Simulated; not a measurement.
# Co2S6Ta2, r2SCAN +U: a self-consistent calculation at fixed positions

Program: an electronic-structure code (development build), plane waves with its own PAW datasets. The cell is a known structure type with other elements put in, then strained and with its atoms displaced. It was generated, and needn't be a real material.

## Input

Lengths are in Å, energies in eV and positions fractional. Keys for the starting density, mixing and convergence are left out.

```yaml
crystal:
  lattice:
    - [3.135851, -0.010065, 0.087877]
    - [1.588888, -6.560656, 0.117577]
    - [-0.201726, 0.081161, -7.439673]
  atoms:
    - { symbol: Co, position: [0.957018, 0.99797, 0.74307], spin: 3.0 }
    - { symbol: Co, position: [0.000957, 0.998721, 0.237665], spin: 3.0 }
    - { symbol: S, position: [0.875796, 0.208524, 0.00525] }
    - { symbol: S, position: [0.123524, 0.772555, 0.506937] }
    - { symbol: S, position: [0.665249, 0.65901, 0.833601] }
    - { symbol: S, position: [0.325119, 0.338282, 0.335847] }
    - { symbol: Ta, position: [0.275394, 0.469577, 0.996037] }
    - { symbol: Ta, position: [0.704847, 0.516565, 0.515823] }
    - { symbol: S, position: [0.680485, 0.667049, 0.17927] }
    - { symbol: S, position: [0.325153, 0.343513, 0.69313] }
kpoints:
  mp_grid: { grid: [6, 3, 3], shift: [0.0, 0.5, 0.0] }
magnetization:
  spin_polarized: true
scf:
  occupations: { method: cold, width: 0.2285 }
  lower_state_search: full
hamiltonian:
  pseudopotentials: { kind: paw }
  xc: r2scan
  hubbard:
    projectors: all-electron-ortho-atomic
    sites: [{ species: Co, l: d, u_eff: 4.27 }]
basis:
  ecutwfc: 500
```

## Result

- Free energy: -35588.5181 eV per cell, -3558.8518 eV per atom (its zero depends on the PAW datasets)
- Energy extrapolated to zero smearing: -35588.5198 eV per cell
- Valence electrons: 96
- k-points at the start of the run: 28
- Spin: collinear
- Total spin moment of the cell: about 0.0 μB

Electrons near each atom are the smooth valence density's integral over a sphere (radii in Å: Co 1.39, S 1.32, Ta 1.40). The spheres may overlap, only waves up to 11 Å⁻¹ are summed, and the values aren't ionic charges. The spin moments are the program's own, from other spheres that don't overlap.

| Atom | Electrons | Spin moment, μB |
|---|---|---|
| Co 1 | 16.34 | -1.81 |
| Co 2 | 16.31 | 1.80 |
| S 3 | 5.84 | 0.00 |
| S 4 | 5.83 | 0.00 |
| S 5 | 5.77 | 0.00 |
| S 6 | 5.70 | 0.01 |
| Ta 7 | 11.90 | 0.00 |
| Ta 8 | 11.98 | 0.01 |
| S 9 | 5.62 | 0.00 |
| S 10 | 5.84 | 0.00 |

Long-wave Fourier components of the smooth valence density, as its integral over the cell times exp(-iG·r), in electrons:

| h k l | d, Å | Re | Im |
|---|---|---|---|
| 0 0 1 | 7.430 | 0.96 | 1.71 |
| 0 1 0 | 6.554 | 1.16 | -0.37 |
| 0 1 -1 | 4.969 | 1.03 | -3.27 |
| 0 1 1 | 4.863 | 1.03 | -6.34 |
| 0 0 2 | 3.715 | -12.5 | -3.97 |
| 0 2 0 | 3.277 | 29.3 | 1.19 |
| 0 1 -2 | 3.263 | -35.9 | 2.15 |
| 0 1 2 | 3.202 | -34.0 | -3.38 |
| 1 1 0 | 3.050 | 25.0 | 4.02 |
| 1 0 0 | 3.043 | 20.9 | 3.09 |
| 0 2 -1 | 3.023 | 0.58 | -3.66 |
| 0 2 1 | 2.974 | -0.14 | -1.35 |
| 1 1 -1 | 2.882 | 2.42 | 5.77 |
| 1 0 -1 | 2.865 | 4.43 | -4.08 |

This state isn't known to be the ground state.
